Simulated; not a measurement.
# Nb2Cu4Se8K2, PBE: a self-consistent calculation at fixed positions

Program: an electronic-structure code (development build), plane waves with its own PAW datasets. The cell is a slab in vacuum. It was generated, and needn't be a real material.

## Input

Lengths are in Å, energies in eV and positions fractional. Keys for the starting density, mixing and convergence are left out.

```yaml
crystal:
  lattice:
    - [9.590909, 0.0, 0.0]
    - [-1.857246, 9.722855, 0.0]
    - [0.0, 0.0, 20.3990246]
  atoms:
    - { symbol: Nb, position: [0.518033, 0.298321, 0.54428393] }
    - { symbol: Nb, position: [0.110714, 0.825147, 0.48244381] }
    - { symbol: Cu, position: [0.969801, 0.005339, 0.40925639] }
    - { symbol: Cu, position: [0.305444, 0.069918, 0.51872443] }
    - { symbol: Se, position: [0.563062, 0.083403, 0.5174402] }
    - { symbol: Se, position: [0.227942, 0.000539, 0.40632859] }
    - { symbol: K, position: [0.502505, 0.716063, 0.55723766] }
    - { symbol: K, position: [0.961563, 0.464271, 0.58353328] }
    - { symbol: Se, position: [0.62788, 0.465264, 0.46755919] }
    - { symbol: Se, position: [0.167836, 0.609727, 0.45249489] }
    - { symbol: Cu, position: [0.68193, 0.236758, 0.43849724] }
    - { symbol: Cu, position: [0.946025, 0.890309, 0.59212716] }
    - { symbol: Se, position: [0.9419, 0.23908, 0.43705609] }
    - { symbol: Se, position: [0.852276, 0.832181, 0.48400854] }
    - { symbol: Se, position: [0.263146, 0.295338, 0.54067535] }
    - { symbol: Se, position: [0.198843, 0.885585, 0.59367141] }
kpoints:
  mp_grid: { grid: [2, 2, 1], shift: [0.0, 0.5, 0.0] }
magnetization:
  spin_polarized: false
scf:
  occupations: { method: fermi_dirac }
hamiltonian:
  pseudopotentials: { kind: paw }
  xc: pbe
basis:
  ecutwfc: 420
```

## Result

- Free energy: -82437.5115 eV per cell, -5152.3445 eV per atom (its zero depends on the PAW datasets)
- Energy extrapolated to zero smearing: -82437.3578 eV per cell
- Valence electrons: 248
- k-points at the start of the run: 2
- Spin: not polarised

Electrons near each atom are the smooth valence density's integral over a sphere (radii in Å: Nb 1.40, Cu 1.40, Se 1.40, K 1.40). The spheres may overlap, only waves up to 11 Å⁻¹ are summed, and the values aren't ionic charges.

| Atom | Electrons |
|---|---|
| Nb 1 | 11.49 |
| Nb 2 | 11.47 |
| Cu 3 | 18.39 |
| Cu 4 | 18.69 |
| Se 5 | 15.23 |
| Se 6 | 15.06 |
| K 7 | 7.78 |
| K 8 | 7.78 |
| Se 9 | 15.06 |
| Se 10 | 15.00 |
| Cu 11 | 18.41 |
| Cu 12 | 18.28 |
| Se 13 | 14.85 |
| Se 14 | 15.09 |
| Se 15 | 15.03 |
| Se 16 | 15.12 |

Long-wave Fourier components of the smooth valence density, as its integral over the cell times exp(-iG·r), in electrons:

| h k l | d, Å | Re | Im |
|---|---|---|---|
| 0 0 1 | 20.399 | -227 | -5.34 |
| 0 0 2 | 10.200 | 172 | 10.3 |
| 0 1 0 | 9.723 | 60.6 | -17.7 |
| 1 0 0 | 9.421 | 30.6 | -19.2 |
| 0 1 1 | 8.777 | -66.0 | 15.2 |
| 0 1 -1 | 8.777 | -38.7 | 21.3 |
| 1 0 1 | 8.553 | -13.8 | 8.29 |
| 1 0 -1 | 8.553 | -32.2 | 24.6 |
| 1 -1 0 | 7.506 | 13.2 | -63.6 |
| 1 -1 1 | 7.044 | -2.72 | 62.9 |
| 1 -1 -1 | 7.044 | -18.6 | 53.9 |
| 0 1 2 | 7.038 | 52.6 | -15.5 |
| 0 1 -2 | 7.038 | 9.23 | -23.0 |
| 1 0 2 | 6.920 | -14.5 | 6.31 |

This state isn't known to be the ground state.
